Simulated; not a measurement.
# Rh3Zr, a composed functional: a self-consistent calculation at fixed positions

Program: an electronic-structure code (development build), plane waves with its own PAW datasets. The cell is a known structure type with other elements put in, at an estimated volume. It was generated, and needn't be a real material.

## Input

Lengths are in Å, energies in eV and positions fractional. Keys for the starting density, mixing and convergence are left out.

```yaml
crystal:
  lattice:
    - [3.83220999, 0.0, 0.0]
    - [0.0, 3.83220999, 0.0]
    - [0.0, 0.0, 3.83220999]
  atoms:
    - { symbol: Rh, position: [0.0, 0.5, 0.5], spin: 1.0 }
    - { symbol: Rh, position: [0.5, 0.0, 0.5], spin: 1.0 }
    - { symbol: Rh, position: [0.5, 0.5, 0.0], spin: 1.0 }
    - { symbol: Zr, position: [0.0, 0.0, 0.0] }
kpoints:
  mp_grid: { grid: [5, 5, 5], shift: [0, 0, 0] }
magnetization:
  spin_polarized: true
scf:
  occupations: { method: fermi_dirac }
hamiltonian:
  pseudopotentials: { kind: paw }
  xc: { exchange: pbesol, correlation: pbesol, exx: { coeff: 0.071 } }
basis:
  ecutwfc: 420
```

## Result

- Free energy: -23169.2419 eV per cell, -5792.3105 eV per atom (its zero depends on the PAW datasets)
- Energy extrapolated to zero smearing: -23169.2011 eV per cell
- Valence electrons: 63
- k-points at the start of the run: 10
- Spin: collinear, with every site's spin moment under 0.01 μB

Electrons near each atom are the smooth valence density's integral over a sphere (radii in Å: Rh 1.40, Zr 1.40). The spheres may overlap, only waves up to 11 Å⁻¹ are summed, and the values aren't ionic charges.

| Atom | Electrons |
|---|---|
| Rh 1 | 16.61 |
| Rh 2 | 16.61 |
| Rh 3 | 16.61 |
| Zr 4 | 10.48 |

Long-wave Fourier components of the smooth valence density, as its integral over the cell times exp(-iG·r), in electrons:

| h k l | d, Å | Re | Im |
|---|---|---|---|
| 0 0 1 | 3.832 | -5.11 | 0.00 |
| 0 1 0 | 3.832 | -5.11 | 0.00 |
| 1 0 0 | 3.832 | -5.11 | 0.00 |
| 0 1 1 | 2.710 | -4.53 | 0.00 |
| 0 1 -1 | 2.710 | -4.53 | 0.00 |
| 1 0 1 | 2.710 | -4.53 | 0.00 |
| 1 0 -1 | 2.710 | -4.53 | 0.00 |
| 1 1 0 | 2.710 | -4.53 | 0.00 |
| 1 -1 0 | 2.710 | -4.53 | 0.00 |
| 1 1 1 | 2.212 | 26.8 | 0.00 |
| 1 1 -1 | 2.212 | 26.8 | 0.00 |
| 1 -1 1 | 2.212 | 26.8 | 0.00 |
| 1 -1 -1 | 2.212 | 26.8 | 0.00 |
| 0 0 2 | 1.916 | 21.4 | 0.00 |

This state isn't known to be the ground state.
